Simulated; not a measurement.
# K2Gd, a composed functional: a self-consistent calculation at fixed positions

Program: an electronic-structure code (development build), plane waves with its own PAW datasets. The cell is a known structure type with other elements put in, at an estimated volume. It was generated, and needn't be a real material.

## Input

Lengths are in Å, energies in eV and positions fractional. Keys for the starting density, mixing and convergence are left out.

```yaml
crystal:
  lattice:
    - [0.0, 3.76104734, 3.76104734]
    - [3.76104734, 0.0, 3.76104734]
    - [3.76104734, 3.76104734, 0.0]
  atoms:
    - { symbol: K, position: [0.25, 0.25, 0.25] }
    - { symbol: K, position: [0.75, 0.75, 0.75] }
    - { symbol: Gd, position: [0.0, 0.0, 0.0], spin: 7.0 }
kpoints:
  mp_grid: { grid: [3, 3, 3], shift: [0, 0, 0] }
magnetization:
  spin_polarized: true
scf:
  occupations: { method: fermi_dirac }
hamiltonian:
  pseudopotentials: { kind: paw }
  xc:
    exchange: pbe
    correlation: pbe
    exx: { coeff: 0.154, omega: 0.251 }
basis:
  ecutwfc: 420
```

## Result

The hybrid ran on the mesh above. Its free energy and density were then corrected to a 4×4×4 mesh, by adding the change that a PBE run showed between the two meshes.

- Free energy: -12405.6849 eV per cell, -4135.2283 eV per atom (its zero depends on the PAW datasets)
- Valence electrons: 36
- k-points at the start of the run: 4
- Spin: collinear
- Total spin moment of the cell: about 10.0 μB

Electrons near each atom are the smooth valence density's integral over a sphere (radii in Å: K 1.40, Gd 1.40). The spheres may overlap, only waves up to 11 Å⁻¹ are summed, and the values aren't ionic charges. The spin moments are the program's own, from other spheres that don't overlap.

| Atom | Electrons | Spin moment, μB |
|---|---|---|
| K 1 | 7.96 | 0.21 |
| K 2 | 7.96 | 0.21 |
| Gd 3 | 15.88 | 8.19 |

Long-wave Fourier components of the smooth valence density, as its integral over the cell times exp(-iG·r), in electrons:

| h k l | d, Å | Re | Im |
|---|---|---|---|
| 0 0 1 | 4.343 | 13.2 | 0.00 |
| 0 1 0 | 4.343 | 13.2 | 0.00 |
| 1 0 0 | 4.343 | 13.2 | 0.00 |
| 1 1 1 | 4.343 | 13.2 | 0.00 |
| 0 1 1 | 3.761 | 0.51 | 0.00 |
| 1 0 1 | 3.761 | 0.51 | 0.00 |
| 1 1 0 | 3.761 | 0.51 | 0.00 |
| 0 1 -1 | 2.659 | 18.2 | 0.00 |
| 1 0 -1 | 2.659 | 18.2 | 0.00 |
| 1 1 2 | 2.659 | 18.2 | 0.00 |
| 1 2 1 | 2.659 | 18.2 | 0.00 |
| 1 -1 0 | 2.659 | 18.2 | 0.00 |
| 2 1 1 | 2.659 | 18.2 | 0.00 |
| 0 1 2 | 2.268 | 7.80 | 0.00 |

This state isn't known to be the ground state.
